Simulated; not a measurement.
# NC2SeH7, revPBE: a self-consistent calculation at fixed positions

Program: an electronic-structure code (development build), plane waves with its own PAW datasets. The system is an isolated atom, molecule or cluster in a periodic box.

## Input

Lengths are in Å, energies in eV and positions fractional. Keys for the starting density, mixing and convergence are left out.

```yaml
crystal:
  lattice:
    - [12.954845, 0.0, 0.0]
    - [0.0, 12.743847, 0.0]
    - [0.0, 0.0, 12.647125]
  atoms:
    - { symbol: "N", position: [0.551977434, 0.469885945, 0.396434888] }
    - { symbol: C, position: [0.523990139, 0.508925199, 0.501726597] }
    - { symbol: C, position: [0.424553383, 0.444458882, 0.540530479] }
    - { symbol: Se, position: [0.632087002, 0.509826907, 0.59675518] }
    - { symbol: H, position: [0.566151512, 0.397882943, 0.403866914] }
    - { symbol: H, position: [0.607145674, 0.517024266, 0.376153147] }
    - { symbol: H, position: [0.485953353, 0.599195973, 0.498464971] }
    - { symbol: H, position: [0.367218258, 0.447821152, 0.476787331] }
    - { symbol: H, position: [0.402681958, 0.481681053, 0.608397129] }
    - { symbol: H, position: [0.448851076, 0.373298235, 0.550107995] }
    - { symbol: H, position: [0.632781742, 0.626701765, 0.623846853] }
kpoints:
  mp_grid: { grid: [1, 1, 1], shift: [0.0, 0.0, 0.0] }
magnetization:
  spin_polarized: false
scf:
  occupations: { method: gaussian, width: 0.1115 }
  lower_state_search: "off"
hamiltonian:
  pseudopotentials: { kind: paw }
  xc: revpbe
basis:
  ecutwfc: 420
```

## Result

- Free energy: -6473.8449 eV per cell, -588.5314 eV per atom (its zero depends on the PAW datasets)
- Energy extrapolated to zero smearing: -6473.8449 eV per cell
- Valence electrons: 36
- k-points at the start of the run: 1
- Spin: not polarised

Electrons near each atom are the smooth valence density's integral over a sphere (radii in Å: N 1.02, C 1.06, Se 1.40, H 0.66). The spheres may overlap, only waves up to 11 Å⁻¹ are summed, and the values aren't ionic charges.

| Atom | Electrons |
|---|---|
| N 1 | 5.60 |
| C 2 | 4.43 |
| C 3 | 4.76 |
| Se 4 | 15.40 |
| H 5 | 1.12 |
| H 6 | 1.07 |
| H 7 | 0.73 |
| H 8 | 0.87 |
| H 9 | 0.97 |
| H 10 | 1.06 |
| H 11 | 0.67 |

Long-wave Fourier components of the smooth valence density, as its integral over the cell times exp(-iG·r), in electrons:

| h k l | d, Å | Re | Im |
|---|---|---|---|
| 1 0 0 | 12.955 | -28.1 | 11.9 |
| 0 1 0 | 12.744 | -33.7 | -1.42 |
| 0 0 1 | 12.647 | -30.0 | 7.19 |
| 1 1 0 | 9.085 | 24.4 | -10.0 |
| 1 -1 0 | 9.085 | 28.1 | -13.1 |
| 1 0 1 | 9.050 | 19.0 | -13.2 |
| 1 0 -1 | 9.050 | 28.3 | -4.98 |
| 0 1 1 | 8.977 | 27.0 | -5.44 |
| 0 1 -1 | 8.977 | 29.3 | 8.16 |
| 1 1 1 | 7.378 | -15.1 | 10.2 |
| 1 1 -1 | 7.378 | -25.9 | 4.79 |
| 1 -1 1 | 7.378 | -20.0 | 15.3 |
| 1 -1 -1 | 7.378 | -27.2 | 5.22 |
| 2 0 0 | 6.477 | 10.4 | -15.3 |

This state isn't known to be the ground state.
